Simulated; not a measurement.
# W6RhSb2, r2SCAN +U: a self-consistent calculation at fixed positions

Program: an electronic-structure code (development build), plane waves with its own PAW datasets. The cell is a known structure type with other elements put in, at an estimated volume. It was generated, and needn't be a real material.

## Input

Lengths are in Å, energies in eV and positions fractional. Keys for the starting density, mixing and convergence are left out.

```yaml
crystal:
  lattice:
    - [7.35570542, 0.0, 0.0]
    - [-3.67785321, 6.37023207, 0.0]
    - [0.0, 0.0, 3.78064123]
  atoms:
    - { symbol: W, position: [0.236, 0.0, 0.0], spin: 1.0 }
    - { symbol: W, position: [0.764, 0.764, 0.0], spin: -1.0 }
    - { symbol: W, position: [0.0, 0.236, 0.0], spin: 1.0 }
    - { symbol: W, position: [0.597, 0.0, 0.5], spin: -1.0 }
    - { symbol: W, position: [0.403, 0.403, 0.5], spin: 1.0 }
    - { symbol: W, position: [0.0, 0.597, 0.5], spin: -1.0 }
    - { symbol: Rh, position: [0.0, 0.0, 0.5], spin: 1.0 }
    - { symbol: Sb, position: [0.3333, 0.6667, 0.0] }
    - { symbol: Sb, position: [0.6667, 0.3333, 0.0] }
kpoints:
  mp_grid: { grid: [3, 3, 5], shift: [0.0, 0.0, 0.0] }
magnetization:
  spin_polarized: true
scf:
  occupations: { method: fermi_dirac }
  lower_state_search: "off"
hamiltonian:
  pseudopotentials: { kind: paw }
  xc: r2scan
  hubbard:
    projectors: all-electron-ortho-atomic
    sites: [{ species: Rh, l: d, u_eff: 1.92 }]
basis:
  ecutwfc: 500
```

## Result

- Free energy: -81786.9832 eV per cell, -9087.4426 eV per atom (its zero depends on the PAW datasets)
- Energy extrapolated to zero smearing: -81786.8527 eV per cell
- Valence electrons: 131
- k-points at the start of the run: 12
- Spin: collinear
- Total spin moment of the cell: about 0.0 μB

Electrons near each atom are the smooth valence density's integral over a sphere (radii in Å: W 1.40, Rh 1.40, Sb 1.40). The spheres may overlap, only waves up to 11 Å⁻¹ are summed, and the values aren't ionic charges. The spin moments are the program's own, from other spheres that don't overlap.

| Atom | Electrons | Spin moment, μB |
|---|---|---|
| W 1 | 12.25 | 0.00 |
| W 2 | 12.25 | 0.00 |
| W 3 | 12.25 | 0.00 |
| W 4 | 12.05 | -0.01 |
| W 5 | 12.05 | 0.00 |
| W 6 | 12.05 | -0.01 |
| Rh 7 | 16.81 | 0.00 |
| Sb 8 | 13.32 | 0.00 |
| Sb 9 | 13.32 | 0.00 |

Eigenvalues of the Hubbard occupation matrices (spin up; spin down):

- Rh 7 4d: 0.77 0.83 0.83 0.83 0.83; 0.77 0.83 0.83 0.83 0.83

Long-wave Fourier components of the smooth valence density, as its integral over the cell times exp(-iG·r), in electrons:

| h k l | d, Å | Re | Im |
|---|---|---|---|
| 0 1 0 | 6.370 | 8.69 | 0.00 |
| 1 0 0 | 6.370 | 8.69 | 0.00 |
| 1 -1 0 | 6.370 | 8.68 | 0.00 |
| 0 0 1 | 3.781 | 8.35 | 0.00 |
| 1 1 0 | 3.678 | 14.2 | 2.37 |
| 1 -2 0 | 3.678 | 14.2 | 2.37 |
| 2 -1 0 | 3.678 | 14.2 | -2.37 |
| 0 1 1 | 3.251 | -6.39 | 0.00 |
| 0 1 -1 | 3.251 | -6.39 | 0.00 |
| 1 0 1 | 3.251 | -6.39 | 0.00 |
| 1 0 -1 | 3.251 | -6.39 | 0.00 |
| 1 -1 1 | 3.251 | -6.40 | 0.00 |
| 1 -1 -1 | 3.251 | -6.40 | 0.00 |
| 0 2 0 | 3.185 | 7.45 | 0.00 |

This state isn't known to be the ground state.
